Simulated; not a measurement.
# Ni4BaTe2, r2SCAN: a self-consistent calculation at fixed positions

Program: an electronic-structure code (development build), plane waves with its own PAW datasets. The cell is a known structure type with other elements put in, at an estimated volume. It was generated, and needn't be a real material.

## Input

Lengths are in Å, energies in eV and positions fractional. Keys for the starting density, mixing and convergence are left out.

```yaml
crystal:
  lattice:
    - [2.20428623, 3.81793452, 0.0]
    - [-2.20428623, 3.81793452, 0.0]
    - [0.0, -2.54528968, 8.49470739]
  atoms:
    - { symbol: Ni, position: [0.1438, 0.1438, 0.4314] }
    - { symbol: Ni, position: [0.8562, 0.8562, 0.5686] }
    - { symbol: Ni, position: [0.4423, 0.4423, 0.3269] }
    - { symbol: Ni, position: [0.5577, 0.5577, 0.6731] }
    - { symbol: Ba, position: [0.0, 0.0, 0.0] }
    - { symbol: Te, position: [0.2436, 0.2436, 0.7308] }
    - { symbol: Te, position: [0.7564, 0.7564, 0.2692] }
kpoints:
  mp_grid: { grid: [5, 5, 2], shift: [0.0, 0.0, 0.0] }
magnetization:
  spin_polarized: false
scf:
  occupations: { method: fermi_dirac, width: 0.0324 }
  lower_state_search: "off"
hamiltonian:
  pseudopotentials: { kind: paw }
  xc: r2scan
basis:
  ecutwfc: 500
```

## Result

- Free energy: -43337.1948 eV per cell, -6191.0278 eV per atom (its zero depends on the PAW datasets)
- Energy extrapolated to zero smearing: -43337.1849 eV per cell
- Valence electrons: 114
- k-points at the start of the run: 18
- Spin: not polarised

Electrons near each atom are the smooth valence density's integral over a sphere (radii in Å: Ni 1.38, Ba 1.40, Te 1.40). The spheres may overlap, only waves up to 11 Å⁻¹ are summed, and the values aren't ionic charges.

| Atom | Electrons |
|---|---|
| Ni 1 | 17.46 |
| Ni 2 | 17.46 |
| Ni 3 | 17.57 |
| Ni 4 | 17.57 |
| Ba 5 | 7.41 |
| Te 6 | 14.23 |
| Te 7 | 14.23 |

Long-wave Fourier components of the smooth valence density, as its integral over the cell times exp(-iG·r), in electrons:

| h k l | d, Å | Re | Im |
|---|---|---|---|
| 0 0 1 | 8.495 | -42.6 | 0.00 |
| 0 0 2 | 4.247 | -15.2 | 0.00 |
| 1 0 0 | 3.776 | -3.81 | 0.00 |
| 0 1 0 | 3.776 | -3.81 | 0.00 |
| 1 1 -1 | 3.776 | -3.81 | 0.00 |
| 0 1 -1 | 3.657 | -1.84 | 0.00 |
| 1 0 -1 | 3.657 | -1.84 | 0.00 |
| 1 1 0 | 3.657 | -1.84 | 0.00 |
| 0 1 1 | 3.275 | 1.92 | 0.00 |
| 1 0 1 | 3.275 | 1.92 | 0.00 |
| 1 1 -2 | 3.275 | 1.92 | 0.00 |
| 0 1 -2 | 3.056 | 8.57 | 0.00 |
| 1 0 -2 | 3.056 | 8.57 | 0.00 |
| 1 1 1 | 3.056 | 8.57 | 0.00 |

This state isn't known to be the ground state.
